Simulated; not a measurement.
# La2V2AlC, HSE06: a self-consistent calculation at fixed positions

Program: an electronic-structure code (development build), plane waves with its own PAW datasets. The cell is a known structure type with other elements put in, at an estimated volume. It was generated, and needn't be a real material.

## Input

Lengths are in Å, energies in eV and positions fractional. Keys for the starting density, mixing and convergence are left out.

```yaml
crystal:
  lattice:
    - [-2.103645, 3.074999, 4.570694]
    - [4.207291, 0.0, 0.0]
    - [2.103645, 3.074999, -4.570694]
  atoms:
    - { symbol: La, position: [0.18923, 0.68923, 0.81077] }
    - { symbol: La, position: [0.81077, 0.31077, 0.18923] }
    - { symbol: V, position: [0.29332, 0.0, 0.29332], spin: 2.0 }
    - { symbol: V, position: [0.70668, 0.0, 0.70668], spin: -2.0 }
    - { symbol: Al, position: [0.5, 0.5, 0.5] }
    - { symbol: C, position: [0.0, 0.0, 0.0] }
kpoints:
  mp_grid: { grid: [4, 5, 4], shift: [0, 0, 0] }
magnetization:
  spin_polarized: true
scf:
  occupations: { method: fermi_dirac }
hamiltonian:
  pseudopotentials: { kind: paw }
  xc: hse06
basis:
  ecutwfc: 420
```

## Result

- Free energy: -19119.3484 eV per cell, -3186.5581 eV per atom (its zero depends on the PAW datasets)
- Energy extrapolated to zero smearing: -19119.2929 eV per cell
- Valence electrons: 55
- k-points at the start of the run: 27
- Spin: collinear
- Total spin moment of the cell: about -4.6 μB

Electrons near each atom are the smooth valence density's integral over a sphere (radii in Å: La 1.40, V 1.40, Al 1.40, C 1.06). The spheres may overlap, only waves up to 11 Å⁻¹ are summed, and the values aren't ionic charges. The spin moments are the program's own, from other spheres that don't overlap.

| Atom | Electrons | Spin moment, μB |
|---|---|---|
| La 1 | 8.26 | -0.06 |
| La 2 | 8.26 | -0.06 |
| V 3 | 12.80 | -1.29 |
| V 4 | 12.80 | -1.29 |
| Al 5 | 2.50 | 0.04 |
| C 6 | 4.13 | 0.12 |

Long-wave Fourier components of the smooth valence density, as its integral over the cell times exp(-iG·r), in electrons:

| h k l | d, Å | Re | Im |
|---|---|---|---|
| 1 0 0 | 5.103 | 1.26 | 0.00 |
| 0 0 1 | 5.103 | 1.26 | 0.00 |
| 1 0 -1 | 4.571 | 16.3 | 0.00 |
| 0 1 0 | 3.822 | 17.1 | 0.00 |
| 1 -1 -1 | 3.822 | 17.1 | 0.00 |
| 0 1 1 | 3.473 | -11.2 | 0.00 |
| 1 -1 0 | 3.473 | -11.2 | 0.00 |
| 1 0 1 | 3.075 | -2.98 | 0.00 |
| 2 -1 -1 | 2.765 | 3.33 | 0.00 |
| 0 1 -1 | 2.765 | 3.33 | 0.00 |
| 1 1 0 | 2.765 | 3.33 | 0.00 |
| 1 -1 -2 | 2.765 | 3.33 | 0.00 |
| 1 0 -2 | 2.730 | -8.35 | 0.00 |
| 2 0 -1 | 2.730 | -8.35 | 0.00 |

This state isn't known to be the ground state.
